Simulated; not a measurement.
# Hg2La2Cs2Se6, r2SCAN +U: a self-consistent calculation at fixed positions

Program: an electronic-structure code (development build), plane waves with its own PAW datasets. The cell is a known structure type with other elements put in, at an estimated volume. It was generated, and needn't be a real material.

## Input

Lengths are in Å, energies in eV and positions fractional. Keys for the starting density, mixing and convergence are left out.

```yaml
crystal:
  lattice:
    - [4.220452, 0.0, 0.0]
    - [2.110226, -7.832435, 0.0]
    - [0.0, 0.0, -10.965409]
  atoms:
    - { symbol: Hg, position: [0.45395, 0.0921, 0.75] }
    - { symbol: Hg, position: [0.54605, 0.9079, 0.25] }
    - { symbol: La, position: [0.0, 0.0, 0.0] }
    - { symbol: La, position: [0.0, 0.0, 0.5] }
    - { symbol: Cs, position: [0.74346, 0.51308, 0.75] }
    - { symbol: Cs, position: [0.25654, 0.48692, 0.25] }
    - { symbol: Se, position: [0.37717, 0.24566, 0.95604] }
    - { symbol: Se, position: [0.62283, 0.75434, 0.45604] }
    - { symbol: Se, position: [0.62283, 0.75434, 0.04396] }
    - { symbol: Se, position: [0.37717, 0.24566, 0.54396] }
    - { symbol: Se, position: [0.06076, 0.87848, 0.75] }
    - { symbol: Se, position: [0.93924, 0.12152, 0.25] }
kpoints:
  mp_grid: { grid: [5, 3, 2], shift: [0.5, 0.5, 0.0] }
magnetization:
  spin_polarized: false
scf:
  occupations: { method: fermi_dirac, width: 0.1334 }
  lower_state_search: "off"
hamiltonian:
  pseudopotentials: { kind: paw }
  xc: r2scan
  hubbard:
    projectors: all-electron-ortho-atomic
    sites: [{ species: La, l: f, u_eff: 2.0 }]
basis:
  ecutwfc: 500
```

## Result

- Free energy: -84442.3574 eV per cell, -7036.8631 eV per atom (its zero depends on the PAW datasets)
- Energy extrapolated to zero smearing: -84442.3574 eV per cell
- Valence electrons: 176
- k-points at the start of the run: 16
- Spin: not polarised

Electrons near each atom are the smooth valence density's integral over a sphere (radii in Å: Hg 1.40, La 1.40, Cs 1.40, Se 1.40). The spheres may overlap, only waves up to 11 Å⁻¹ are summed, and the values aren't ionic charges.

| Atom | Electrons |
|---|---|
| Hg 1 | 18.76 |
| Hg 2 | 18.76 |
| La 3 | 8.24 |
| La 4 | 8.24 |
| Cs 5 | 6.70 |
| Cs 6 | 6.70 |
| Se 7 | 15.16 |
| Se 8 | 15.16 |
| Se 9 | 15.16 |
| Se 10 | 15.16 |
| Se 11 | 15.18 |
| Se 12 | 15.18 |

Eigenvalues of the Hubbard occupation matrices (for one spin):

- La 3 4f: 0.00 0.01 0.01 0.01 0.03 0.03 0.03
- La 4 4f: 0.00 0.01 0.01 0.01 0.03 0.03 0.03

Long-wave Fourier components of the smooth valence density, as its integral over the cell times exp(-iG·r), in electrons:

| h k l | d, Å | Re | Im |
|---|---|---|---|
| 0 1 0 | 7.832 | 57.8 | 0.00 |
| 0 1 1 | 6.373 | 14.1 | 0.00 |
| 0 1 -1 | 6.373 | -14.1 | 0.00 |
| 0 0 2 | 5.483 | -11.0 | 0.00 |
| 0 1 2 | 4.492 | -21.0 | 0.00 |
| 0 1 -2 | 4.492 | -21.0 | 0.00 |
| 1 0 0 | 4.075 | -30.6 | 0.00 |
| 1 1 0 | 4.075 | -30.6 | 0.00 |
| 0 2 0 | 3.916 | -17.0 | 0.00 |
| 1 0 1 | 3.820 | 18.5 | 0.00 |
| 1 0 -1 | 3.820 | -18.5 | 0.00 |
| 1 1 1 | 3.820 | -18.5 | 0.00 |
| 1 1 -1 | 3.820 | 18.5 | 0.00 |
| 0 2 1 | 3.688 | 3.80 | 0.00 |

This state isn't known to be the ground state.
